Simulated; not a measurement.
# C2Cl6F14Si2Rb2Al2, PBE: a self-consistent calculation at fixed positions

Program: an electronic-structure code (development build), plane waves with its own PAW datasets. The cell is a stack of two films. It was generated, and needn't be a real material.

## Input

Lengths are in Å, energies in eV and positions fractional. Keys for the starting density, mixing and convergence are left out.

```yaml
crystal:
  lattice:
    - [6.183323, 0.108242, 0.021955]
    - [-0.143897, -8.107749, -0.062729]
    - [0.036338, 0.078098, 10.24788]
  atoms:
    - { symbol: C, position: [0.348031, 0.269982, 0.449039] }
    - { symbol: C, position: [0.853045, 0.759577, 0.185666] }
    - { symbol: Cl, position: [0.281189, 0.085273, 0.159628] }
    - { symbol: Cl, position: [0.915558, 0.603213, 0.471158] }
    - { symbol: Cl, position: [0.914577, 0.945687, 0.472683] }
    - { symbol: Cl, position: [0.282918, 0.434795, 0.15784] }
    - { symbol: F, position: [0.141302, 0.264074, 0.465297] }
    - { symbol: F, position: [0.059164, 0.764454, 0.161105] }
    - { symbol: Cl, position: [0.75047, 0.265851, 0.218827] }
    - { symbol: Cl, position: [0.458505, 0.765715, 0.412652] }
    - { symbol: Si, position: [0.401231, 0.264309, 0.245664] }
    - { symbol: Si, position: [0.781494, 0.756105, 0.39187] }
    - { symbol: F, position: [0.429361, 0.144882, 0.515265] }
    - { symbol: F, position: [0.776123, 0.644183, 0.122699] }
    - { symbol: F, position: [0.779504, 0.873089, 0.119039] }
    - { symbol: F, position: [0.436032, 0.380552, 0.514893] }
    - { symbol: Rb, position: [0.061852, 0.036193, 0.910243] }
    - { symbol: Rb, position: [0.066702, 0.533667, 0.905476] }
    - { symbol: Al, position: [0.565576, 0.292376, 0.754961] }
    - { symbol: Al, position: [0.556048, 0.783498, 0.759173] }
    - { symbol: F, position: [0.544187, 0.270862, 0.900698] }
    - { symbol: F, position: [0.555587, 0.537365, 0.757961] }
    - { symbol: F, position: [0.552102, 0.793943, 0.906982] }
    - { symbol: F, position: [0.558393, 0.033524, 0.751574] }
    - { symbol: F, position: [0.82483, 0.294836, 0.748309] }
    - { symbol: F, position: [0.282798, 0.79464, 0.758952] }
    - { symbol: F, position: [0.293241, 0.287226, 0.751542] }
    - { symbol: F, position: [0.825511, 0.783387, 0.75266] }
kpoints:
  mp_grid: { grid: [3, 3, 2], shift: [0.5, 0.5, 0.0] }
magnetization:
  spin_polarized: false
scf:
  occupations: { method: fermi_dirac }
  lower_state_search: "off"
hamiltonian:
  pseudopotentials: { kind: paw }
  xc: pbe
basis:
  ecutwfc: 420
```

## Result

- Free energy: -27188.3558 eV per cell, -971.0127 eV per atom (its zero depends on the PAW datasets)
- Energy extrapolated to zero smearing: -27188.3558 eV per cell
- Valence electrons: 180
- k-points at the start of the run: 10
- Spin: not polarised

Electrons near each atom are the smooth valence density's integral over a sphere (radii in Å: C 1.06, Cl 1.28, F 0.96, Si 1.40, Rb 1.40, Al 1.40). The spheres may overlap, only waves up to 11 Å⁻¹ are summed, and the values aren't ionic charges.

| Atom | Electrons |
|---|---|
| C 1 | 6.32 |
| C 2 | 6.79 |
| Cl 3 | 6.50 |
| Cl 4 | 6.57 |
| Cl 5 | 6.43 |
| Cl 6 | 6.49 |
| F 7 | 6.93 |
| F 8 | 6.95 |
| Cl 9 | 6.23 |
| Cl 10 | 6.32 |
| Si 11 | 4.99 |
| Si 12 | 5.36 |
| F 13 | 6.89 |
| F 14 | 7.07 |
| F 15 | 7.01 |
| F 16 | 7.03 |
| Rb 17 | 7.45 |
| Rb 18 | 7.45 |
| Al 19 | 6.14 |
| Al 20 | 5.76 |
| F 21 | 6.88 |
| F 22 | 6.74 |
| F 23 | 6.87 |
| F 24 | 6.72 |
| F 25 | 6.81 |
| F 26 | 6.78 |
| F 27 | 6.79 |
| F 28 | 6.78 |

Long-wave Fourier components of the smooth valence density, as its integral over the cell times exp(-iG·r), in electrons:

| h k l | d, Å | Re | Im |
|---|---|---|---|
| 0 0 1 | 10.247 | 4.73 | 14.6 |
| 0 1 0 | 8.103 | 0.80 | 0.34 |
| 0 1 -1 | 6.403 | -5.24 | 14.7 |
| 0 1 1 | 6.310 | 8.22 | 14.6 |
| 1 0 0 | 6.180 | -11.7 | 3.50 |
| 1 0 1 | 5.308 | 7.85 | -8.71 |
| 1 0 -1 | 5.277 | 6.99 | 26.8 |
| 0 0 2 | 5.123 | -14.7 | 6.81 |
| 1 -1 0 | 5.000 | 26.2 | -17.2 |
| 1 1 0 | 4.833 | -24.1 | 19.9 |
| 1 -1 1 | 4.520 | -12.4 | -9.86 |
| 1 -1 -1 | 4.467 | 0.06 | 10.6 |
| 1 1 -1 | 4.378 | -2.42 | -8.77 |
| 1 1 1 | 4.365 | 11.9 | 6.10 |

This state isn't known to be the ground state.
